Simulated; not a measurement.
# Nb2Sn2, a composed functional: a self-consistent calculation at fixed positions

Program: an electronic-structure code (development build), plane waves with its own PAW datasets. The cell is a known structure type with other elements put in, then strained and with its atoms displaced. It was generated, and needn't be a real material.

## Input

Lengths are in Å, energies in eV and positions fractional. Keys for the starting density, mixing and convergence are left out.

```yaml
crystal:
  lattice:
    - [4.316544, -0.00763, 0.017835]
    - [-2.16488, 3.755175, -0.020239]
    - [0.022786, -0.016702, 5.537411]
  atoms:
    - { symbol: Nb, position: [0.957504, 0.960875, 0.993906] }
    - { symbol: Nb, position: [0.011554, 0.00021, 0.49988] }
    - { symbol: Sn, position: [0.313127, 0.608449, 0.326095] }
    - { symbol: Sn, position: [0.744254, 0.400178, 0.751528] }
kpoints:
  mp_grid: { grid: [3, 3, 2], shift: [0, 0, 0] }
magnetization:
  spin_polarized: false
scf:
  occupations: { method: fermi_dirac, width: 0.0106 }
hamiltonian:
  pseudopotentials: { kind: paw }
  xc: { exchange: pbe, correlation: pbe, exx: { coeff: 0.441 } }
basis:
  ecutwfc: 420
```

## Result

The hybrid ran on the mesh above. Its free energy and density were then corrected to a 5×5×3 mesh, by adding the change that a PBE run showed between the two meshes.

- Free energy: -21167.5502 eV per cell, -5291.8875 eV per atom (its zero depends on the PAW datasets)
- Valence electrons: 54
- k-points at the start of the run: 10
- Spin: not polarised

Electrons near each atom are the smooth valence density's integral over a sphere (radii in Å: Nb 1.40, Sn 1.40). The spheres may overlap, only waves up to 11 Å⁻¹ are summed, and the values aren't ionic charges.

| Atom | Electrons |
|---|---|
| Nb 1 | 11.25 |
| Nb 2 | 11.56 |
| Sn 3 | 12.59 |
| Sn 4 | 12.62 |

Long-wave Fourier components of the smooth valence density, as its integral over the cell times exp(-iG·r), in electrons:

| h k l | d, Å | Re | Im |
|---|---|---|---|
| 0 0 1 | 5.537 | -5.30 | 1.71 |
| 0 1 0 | 3.751 | 1.07 | 2.45 |
| 1 -1 0 | 3.747 | 8.53 | 0.82 |
| 1 0 0 | 3.736 | 12.3 | 2.34 |
| 1 -1 1 | 3.118 | 15.2 | -5.53 |
| 0 1 -1 | 3.114 | -6.83 | -0.04 |
| 1 0 1 | 3.103 | -14.2 | 8.90 |
| 0 1 1 | 3.097 | 12.0 | -1.50 |
| 1 0 -1 | 3.091 | 16.5 | 3.10 |
| 1 -1 -1 | 3.089 | -13.1 | -0.88 |
| 0 0 2 | 2.769 | -0.26 | 6.91 |
| 1 -1 2 | 2.238 | 8.36 | 0.41 |
| 0 1 -2 | 2.234 | 19.1 | 6.02 |
| 1 0 2 | 2.229 | 14.4 | -3.50 |

This state isn't known to be the ground state.
